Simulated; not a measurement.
# Ba2Zn2P2F2, PBE: a self-consistent calculation at fixed positions

Program: an electronic-structure code (development build), plane waves with its own PAW datasets. The cell is strained, with displaced atoms. It was generated, and needn't be a real material.

## Input

Lengths are in Å, energies in eV and positions fractional. Keys for the starting density, mixing and convergence are left out.

```yaml
crystal:
  lattice:
    - [4.142773, -0.032014, 0.048264]
    - [-0.032014, 4.070457, -0.010582]
    - [0.10982, -0.024078, 9.366844]
  atoms:
    - { symbol: Ba, position: [0.240708, 0.238887, 0.329947] }
    - { symbol: Ba, position: [0.714166, 0.747725, 0.690119] }
    - { symbol: Zn, position: [0.263666, 0.763623, 0.016727] }
    - { symbol: Zn, position: [0.766918, 0.277452, 0.004744] }
    - { symbol: P, position: [0.737527, 0.783671, 0.136523] }
    - { symbol: P, position: [0.221342, 0.271355, 0.855312] }
    - { symbol: F, position: [0.29018, 0.70479, 0.493209] }
    - { symbol: F, position: [0.762109, 0.245154, 0.488893] }
kpoints:
  mp_grid: { grid: [4, 5, 2], shift: [0.0, 0.0, 0.5] }
magnetization:
  spin_polarized: false
scf:
  occupations: { method: fermi_dirac }
  lower_state_search: "off"
hamiltonian:
  pseudopotentials: { kind: paw }
  xc: pbe
basis:
  ecutwfc: 420
```

## Result

- Free energy: -21674.2227 eV per cell, -2709.2778 eV per atom (its zero depends on the PAW datasets)
- Energy extrapolated to zero smearing: -21674.2151 eV per cell
- Valence electrons: 68
- k-points at the start of the run: 20
- Spin: not polarised

Electrons near each atom are the smooth valence density's integral over a sphere (radii in Å: Ba 1.40, Zn 1.40, P 1.39, F 0.96). The spheres may overlap, only waves up to 11 Å⁻¹ are summed, and the values aren't ionic charges.

| Atom | Electrons |
|---|---|
| Ba 1 | 7.42 |
| Ba 2 | 7.38 |
| Zn 3 | 11.47 |
| Zn 4 | 11.51 |
| P 5 | 4.73 |
| P 6 | 4.61 |
| F 7 | 6.71 |
| F 8 | 6.71 |

Long-wave Fourier components of the smooth valence density, as its integral over the cell times exp(-iG·r), in electrons:

| h k l | d, Å | Re | Im |
|---|---|---|---|
| 0 0 1 | 9.365 | 7.48 | -1.69 |
| 0 0 2 | 4.682 | 23.7 | -0.28 |
| 1 0 0 | 4.141 | -1.49 | 0.06 |
| 0 1 0 | 4.070 | -1.86 | -0.19 |
| 1 0 1 | 3.821 | -3.34 | 0.00 |
| 1 0 -1 | 3.755 | 6.62 | 1.18 |
| 0 1 -1 | 3.740 | 4.75 | 2.01 |
| 0 1 1 | 3.726 | -3.27 | -0.16 |
| 1 0 2 | 3.139 | 7.59 | 1.15 |
| 0 0 3 | 3.122 | 9.06 | -6.94 |
| 0 1 -2 | 3.079 | -13.1 | -0.16 |
| 1 0 -2 | 3.067 | -7.91 | -1.37 |
| 0 1 2 | 3.064 | 8.49 | -1.32 |
| 1 -1 0 | 2.926 | -16.9 | 4.57 |

This state isn't known to be the ground state.
